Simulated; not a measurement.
# SiTi3, r2SCAN: a self-consistent calculation at fixed positions

Program: an electronic-structure code (development build), plane waves with its own PAW datasets. The cell is a known structure type with other elements put in, at an estimated volume. It was generated, and needn't be a real material.

## Input

Lengths are in Å, energies in eV and positions fractional. Keys for the starting density, mixing and convergence are left out.

```yaml
crystal:
  lattice:
    - [4.064314, 0.0, 0.0]
    - [0.0, 4.064314, 0.0]
    - [0.0, 0.0, 4.064314]
  atoms:
    - { symbol: Si, position: [0.0, 0.0, 0.0] }
    - { symbol: Ti, position: [0.0, 0.5, 0.5] }
    - { symbol: Ti, position: [0.5, 0.0, 0.5] }
    - { symbol: Ti, position: [0.5, 0.5, 0.0] }
kpoints:
  mp_grid: { grid: [5, 5, 5], shift: [0.5, 0.5, 0.5] }
magnetization:
  spin_polarized: false
scf:
  occupations: { method: methfessel_paxton, width: 0.0566 }
  lower_state_search: "off"
hamiltonian:
  pseudopotentials: { kind: paw }
  xc: r2scan
basis:
  ecutwfc: 500
```

## Result

- Free energy: -8153.8435 eV per cell, -2038.4609 eV per atom (its zero depends on the PAW datasets)
- Energy extrapolated to zero smearing: -8153.8434 eV per cell
- Valence electrons: 40
- k-points at the start of the run: 10
- Spin: not polarised

Electrons near each atom are the smooth valence density's integral over a sphere (radii in Å: Si 1.40, Ti 1.40). The spheres may overlap, only waves up to 11 Å⁻¹ are summed, and the values aren't ionic charges.

| Atom | Electrons |
|---|---|
| Si 1 | 3.41 |
| Ti 2 | 10.92 |
| Ti 3 | 10.92 |
| Ti 4 | 10.92 |

Long-wave Fourier components of the smooth valence density, as the integral over the cell of the density times exp(-iG·r), in electrons:

| h k l | d, Å | Re | Im |
|---|---|---|---|
| 0 0 1 | 4.064 | -6.97 | 0.00 |
| 0 1 0 | 4.064 | -6.97 | 0.00 |
| 1 0 0 | 4.064 | -6.97 | 0.00 |
| 0 1 1 | 2.874 | -5.97 | 0.00 |
| 0 1 -1 | 2.874 | -5.97 | 0.00 |
| 1 0 1 | 2.874 | -5.97 | 0.00 |
| 1 0 -1 | 2.874 | -5.97 | 0.00 |
| 1 1 0 | 2.874 | -5.97 | 0.00 |
| 1 -1 0 | 2.874 | -5.97 | 0.00 |
| 1 1 1 | 2.346 | 17.6 | 0.00 |
| 1 1 -1 | 2.346 | 17.6 | 0.00 |
| 1 -1 1 | 2.346 | 17.6 | 0.00 |
| 1 -1 -1 | 2.346 | 17.6 | 0.00 |
| 0 0 2 | 2.032 | 14.6 | 0.00 |

This state isn't known to be the ground state.
